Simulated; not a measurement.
# Co3Ag, PBE: a self-consistent calculation at fixed positions

Program: an electronic-structure code (development build), plane waves with its own PAW datasets. The cell is a known structure type with other elements put in, at an estimated volume. It was generated, and needn't be a real material.

## Input

Lengths are in Å, energies in eV and positions fractional. Keys for the starting density, mixing and convergence are left out.

```yaml
crystal:
  lattice:
    - [3.995473, 0.0, 0.0]
    - [0.0, 3.995473, 0.0]
    - [0.0, 0.0, 3.769314]
  atoms:
    - { symbol: Co, position: [0.0, 0.5, 0.5], spin: 2.55, spin_axis: [0.2185, 0.30629, -0.92652] }
    - { symbol: Co, position: [0.5, 0.0, 0.5], spin: 2.55, spin_axis: [-0.44414, 0.67932, 0.58418] }
    - { symbol: Ag, position: [0.0, 0.0, 0.0] }
    - { symbol: Co, position: [0.5, 0.5, 0.0], spin: 2.55, spin_axis: [-0.75923, -0.25941, -0.59688] }
kpoints:
  mp_grid: { grid: [5, 5, 5], shift: [0.5, 0.5, 0.0] }
magnetization:
  noncollinear: true
  spin_orbit: false
scf:
  occupations: { method: fermi_dirac }
hamiltonian:
  pseudopotentials: { kind: paw }
  xc: pbe
basis:
  ecutwfc: 420
```

## Result

The moments were held by a constraint that the input above leaves out: spin_locking {"lock_directions": true}.

- Free energy: -22966.3587 eV per cell, -5741.5897 eV per atom (its zero depends on the PAW datasets)
- Energy extrapolated to zero smearing: -22966.2199 eV per cell
- Valence electrons: 70
- k-points at the start of the run: 27
- Spin: spinor wavefunctions
- Total spin moment of the cell: about (-1.8, 1.2, -1.7) μB

Electrons near each atom are the smooth valence density's integral over a sphere (radii in Å: Co 1.39, Ag 1.40). The spheres may overlap, only waves up to 11 Å⁻¹ are summed, and the values aren't ionic charges. The spin moments are the program's own, under a smooth weight round each atom that overlaps its neighbours', so an atom can show some of a neighbour's spin and they needn't add up to the total.

| Atom | Electrons | Spin moment (x, y, z), μB |
|---|---|---|
| Co 1 | 16.22 | 0.38, 0.53, -1.62 |
| Co 2 | 16.23 | -0.74, 1.13, 0.97 |
| Ag 3 | 18.18 | -0.02, 0.01, -0.02 |
| Co 4 | 16.24 | -1.36, -0.46, -1.07 |

Long-wave Fourier components of the smooth valence density, as its integral over the cell times exp(-iG·r), in electrons:

| h k l | d, Å | Re | Im |
|---|---|---|---|
| 0 1 0 | 3.995 | 0.76 | 0.00 |
| 1 0 0 | 3.995 | 0.75 | 0.00 |
| 0 0 1 | 3.769 | 0.62 | 0.00 |
| 1 1 0 | 2.825 | -0.10 | 0.00 |
| 1 -1 0 | 2.825 | -0.10 | 0.00 |
| 0 1 1 | 2.742 | -0.18 | 0.00 |
| 0 1 -1 | 2.742 | -0.18 | 0.00 |
| 1 0 1 | 2.742 | -0.18 | 0.00 |
| 1 0 -1 | 2.742 | -0.18 | 0.00 |
| 1 1 1 | 2.261 | 41.2 | 0.00 |
| 1 1 -1 | 2.261 | 41.2 | 0.00 |
| 1 -1 1 | 2.261 | 41.2 | 0.00 |
| 1 -1 -1 | 2.261 | 41.2 | 0.00 |
| 0 2 0 | 1.998 | 36.9 | 0.00 |
